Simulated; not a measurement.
# SO4Zn, a composed functional: a self-consistent calculation at fixed positions

Program: an electronic-structure code (development build), plane waves with its own PAW datasets. The cell is a slab in vacuum. It was generated, and needn't be a real material.

## Input

Lengths are in Å, energies in eV and positions fractional. Keys for the starting density, mixing and convergence are left out.

```yaml
crystal:
  lattice:
    - [7.21986, 0.0, 0.0]
    - [0.030268, -5.302684, 0.0]
    - [0.0, 0.0, 18.47197041]
  atoms:
    - { symbol: S, position: [0.120052, 0.862318, 0.46015665] }
    - { symbol: O, position: [0.006285, 0.635504, 0.46110164] }
    - { symbol: O, position: [0.736429, 0.377463, 0.53984335] }
    - { symbol: O, position: [0.233821, 0.899662, 0.53455467] }
    - { symbol: O, position: [0.993073, 0.138686, 0.46696968] }
    - { symbol: Zn, position: [0.870041, 0.385107, 0.4661681] }
kpoints:
  mp_grid: { grid: [3, 4, 1], shift: [0.5, 0.5, 0.0] }
magnetization:
  spin_polarized: false
scf:
  occupations: { method: fermi_dirac, width: 0.0724 }
  lower_state_search: "off"
hamiltonian:
  pseudopotentials: { kind: paw }
  xc:
    exchange: { pbe: { weight: 1.0, kappa: 0.603, mu: 0.2781 } }
    correlation: lda
efield:
  axis: 3
  dipole_correction: true
basis:
  ecutwfc: 420
```

## Result

- Free energy: -6600.5173 eV per cell, -1100.0862 eV per atom (its zero depends on the PAW datasets)
- Energy extrapolated to zero smearing: -6600.4576 eV per cell
- Valence electrons: 42
- k-points at the start of the run: 6
- Spin: not polarised

Electrons near each atom are the smooth valence density's integral over a sphere (radii in Å: S 1.32, O 0.95, Zn 1.40). The spheres may overlap, only waves up to 11 Å⁻¹ are summed, and the values aren't ionic charges.

| Atom | Electrons |
|---|---|
| S 1 | 7.35 |
| O 2 | 6.09 |
| O 3 | 5.44 |
| O 4 | 5.59 |
| O 5 | 5.87 |
| Zn 6 | 13.94 |

Long-wave Fourier components of the smooth valence density, as its integral over the cell times exp(-iG·r), in electrons:

| h k l | d, Å | Re | Im |
|---|---|---|---|
| 0 0 1 | 18.472 | -40.4 | -3.63 |
| 0 0 2 | 9.236 | 35.9 | 6.79 |
| 1 0 0 | 7.220 | 22.5 | 4.56 |
| 1 0 1 | 6.724 | -21.1 | -9.44 |
| 1 0 -1 | 6.724 | -22.3 | 0.53 |
| 0 0 3 | 6.157 | -29.3 | -9.12 |
| 1 0 2 | 5.688 | 18.1 | 13.5 |
| 1 0 -2 | 5.688 | 20.6 | -5.26 |
| 0 1 0 | 5.303 | -4.44 | -4.31 |
| 0 1 1 | 5.097 | 4.07 | 5.26 |
| 0 1 -1 | 5.097 | 4.56 | 3.24 |
| 1 0 3 | 4.685 | -13.8 | -16.3 |
| 1 0 -3 | 4.685 | -17.8 | 9.15 |
| 0 0 4 | 4.618 | 21.4 | 10.5 |

This state isn't known to be the ground state.
